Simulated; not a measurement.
# SeSb, a composed functional: a self-consistent calculation at fixed positions

Program: an electronic-structure code (development build), plane waves with its own PAW datasets. The cell is a known structure type with other elements put in, at an estimated volume. It was generated, and needn't be a real material.

## Input

Lengths are in Å, energies in eV and positions fractional. Keys for the starting density, mixing and convergence are left out.

```yaml
crystal:
  lattice:
    - [0.0, 3.07002, 3.07002]
    - [3.07002, 0.0, 3.07002]
    - [3.07002, 3.07002, 0.0]
  atoms:
    - { symbol: Se, position: [0.0, 0.0, 0.0] }
    - { symbol: Sb, position: [0.5, 0.5, 0.5] }
kpoints:
  mp_grid: { grid: [5, 5, 5], shift: [0.0, 0.0, 0.0] }
magnetization:
  spin_polarized: false
scf:
  occupations: { method: fermi_dirac }
  lower_state_search: "off"
hamiltonian:
  pseudopotentials: { kind: paw }
  xc:
    exchange: { pbe: { weight: 1.0, kappa: 1.256, mu: 0.1836 } }
    correlation: { pbe: { weight: 1.0, beta: 0.076 } }
basis:
  ecutwfc: 420
```

## Result

- Free energy: -11905.1116 eV per cell, -5952.5558 eV per atom (its zero depends on the PAW datasets)
- Energy extrapolated to zero smearing: -11905.0797 eV per cell
- Valence electrons: 31
- k-points at the start of the run: 10
- Spin: not polarised

Electrons near each atom are the smooth valence density's integral over a sphere (radii in Å: Se 1.40, Sb 1.40). The spheres may overlap, only waves up to 11 Å⁻¹ are summed, and the values aren't ionic charges.

| Atom | Electrons |
|---|---|
| Se 1 | 14.77 |
| Sb 2 | 12.77 |

Long-wave Fourier components of the smooth valence density, as its integral over the cell times exp(-iG·r), in electrons:

| h k l | d, Å | Re | Im |
|---|---|---|---|
| 0 0 1 | 3.545 | 1.98 | 0.00 |
| 0 1 0 | 3.545 | 1.98 | 0.00 |
| 1 0 0 | 3.545 | 1.98 | 0.00 |
| 1 1 1 | 3.545 | 1.98 | 0.00 |
| 0 1 1 | 3.070 | 19.9 | 0.00 |
| 1 0 1 | 3.070 | 19.9 | 0.00 |
| 1 1 0 | 3.070 | 19.9 | 0.00 |
| 1 2 1 | 2.171 | 14.8 | 0.00 |
| 2 1 1 | 2.171 | 14.8 | 0.00 |
| 0 1 -1 | 2.171 | 14.8 | 0.00 |
| 1 0 -1 | 2.171 | 14.8 | 0.00 |
| 1 1 2 | 2.171 | 14.8 | 0.00 |
| 1 -1 0 | 2.171 | 14.8 | 0.00 |
| 0 1 2 | 1.851 | 1.81 | 0.00 |

This state isn't known to be the ground state.
